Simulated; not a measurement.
# SbCu2Se3Cd, r2SCAN: a self-consistent calculation at fixed positions

Program: an electronic-structure code (development build), plane waves with its own PAW datasets. The cell is a crystal's, with a point defect. It was generated, and needn't be a real material.

## Input

Lengths are in Å, energies in eV and positions fractional. Keys for the starting density, mixing and convergence are left out.

```yaml
crystal:
  lattice:
    - [0.181364, 6.16113, 0.070692]
    - [5.981231, 0.181364, -0.040107]
    - [3.119858, 3.10328, -5.690541]
  atoms:
    - { symbol: Sb, position: [0.492325, 0.476174, 0.013949] }
    - { symbol: Cu, position: [0.257674, 0.751091, 0.488667] }
    - { symbol: Cu, position: [0.744572, 0.255401, 0.502882] }
    - { symbol: Se, position: [0.40844, 0.424859, 0.749956] }
    - { symbol: Se, position: [0.832932, 0.857878, 0.731151] }
    - { symbol: Se, position: [0.129202, 0.607435, 0.248176] }
    - { symbol: Cd, position: [0.981501, 0.993718, 0.028392] }
kpoints:
  mp_grid: { grid: [4, 4, 3], shift: [0.0, 0.0, 0.5] }
magnetization:
  spin_polarized: false
scf:
  occupations: { method: fermi_dirac, width: 0.0841 }
  lower_state_search: "off"
hamiltonian:
  pseudopotentials: { kind: paw }
  xc: r2scan
total_charge: -1
basis:
  ecutwfc: 500
```

## Result

- Free energy: -44455.6257 eV per cell, -6350.8037 eV per atom (its zero depends on the PAW datasets)
- Energy extrapolated to zero smearing: -44455.5955 eV per cell
- Valence electrons: 122
- k-points at the start of the run: 26
- Spin: not polarised

Electrons near each atom are the smooth valence density's integral over a sphere (radii in Å: Sb 1.40, Cu 1.40, Se 1.40, Cd 1.40). The spheres may overlap, only waves up to 11 Å⁻¹ are summed, and the values aren't ionic charges.

| Atom | Electrons |
|---|---|
| Sb 1 | 13.32 |
| Cu 2 | 18.23 |
| Cu 3 | 18.32 |
| Se 4 | 15.29 |
| Se 5 | 15.14 |
| Se 6 | 15.22 |
| Cd 7 | 18.72 |

Long-wave Fourier components of the smooth valence density, as its integral over the cell times exp(-iG·r), in electrons:

| h k l | d, Å | Re | Im |
|---|---|---|---|
| 0 0 1 | 5.704 | -6.56 | 8.93 |
| 1 0 0 | 5.470 | 8.48 | -4.06 |
| 1 0 1 | 5.361 | -10.3 | -16.5 |
| 0 1 1 | 5.323 | 10.1 | 2.69 |
| 0 1 0 | 5.260 | -9.71 | 12.1 |
| 1 1 1 | 4.420 | -15.5 | 2.54 |
| 1 -1 0 | 4.162 | 6.90 | 4.89 |
| 1 1 0 | 3.505 | 55.9 | 36.9 |
| 1 1 2 | 3.483 | 57.3 | -34.0 |
| 1 -1 -1 | 3.405 | 54.2 | -32.0 |
| 1 -1 1 | 3.321 | 51.1 | 32.1 |
| 1 0 -1 | 3.270 | 18.2 | 13.3 |
| 0 1 2 | 3.229 | 15.3 | -16.3 |
| 1 0 2 | 3.200 | 4.36 | 1.35 |

This state isn't known to be the ground state.
